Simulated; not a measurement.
# LuSb, HSE06: a self-consistent calculation at fixed positions

Program: an electronic-structure code (development build), plane waves with its own PAW datasets. The cell is a known structure type with other elements put in, then strained and with its atoms displaced. It was generated, and needn't be a real material.

## Input

Lengths are in Å, energies in eV and positions fractional. Keys for the starting density, mixing and convergence are left out.

```yaml
crystal:
  lattice:
    - [0.001013, 3.020485, 3.092112]
    - [3.046446, 0.006715, 3.08641]
    - [3.080891, 3.049229, -0.02773]
  atoms:
    - { symbol: Lu, position: [0.010831, 0.984869, 0.008876] }
    - { symbol: Sb, position: [0.531019, 0.484606, 0.480542] }
kpoints:
  mp_grid: { grid: [3, 3, 3], shift: [0, 0, 0] }
magnetization:
  spin_polarized: false
scf:
  occupations: { method: fermi_dirac }
hamiltonian:
  pseudopotentials: { kind: paw }
  xc: hse06
basis:
  ecutwfc: 420
```

## Result

The hybrid ran on the mesh above. Its free energy and density were then corrected to a 5×5×5 mesh, by adding the change that a PBE run showed between the two meshes.

- Free energy: -21223.2403 eV per cell, -10611.6201 eV per atom (its zero depends on the PAW datasets)
- Valence electrons: 40
- k-points at the start of the run: 14
- Spin: not polarised

Electrons near each atom are the smooth valence density's integral over a sphere (radii in Å: Lu 1.40, Sb 1.40). The spheres may overlap, only waves up to 11 Å⁻¹ are summed, and the values aren't ionic charges.

| Atom | Electrons |
|---|---|
| Lu 1 | 22.74 |
| Sb 2 | 13.33 |

Long-wave Fourier components of the smooth valence density, as its integral over the cell times exp(-iG·r), in electrons:

| h k l | d, Å | Re | Im |
|---|---|---|---|
| 0 0 1 | 3.575 | 8.55 | -2.31 |
| 1 1 1 | 3.532 | 8.48 | -0.78 |
| 1 0 0 | 3.530 | 8.64 | 0.71 |
| 0 1 0 | 3.522 | 8.45 | 0.79 |
| 1 1 0 | 3.103 | 26.5 | -0.43 |
| 0 1 1 | 3.063 | 26.1 | 2.65 |
| 1 0 1 | 3.031 | 26.0 | -2.78 |
| 1 0 -1 | 2.192 | 19.9 | -2.19 |
| 0 1 -1 | 2.176 | 19.9 | 1.88 |
| 1 2 1 | 2.168 | 19.9 | 1.67 |
| 1 1 2 | 2.167 | 19.8 | -0.21 |
| 2 1 1 | 2.161 | 19.8 | -2.39 |
| 1 -1 0 | 2.142 | 19.3 | -3.99 |
| 1 1 -1 | 1.876 | 6.55 | 2.15 |

This state isn't known to be the ground state.
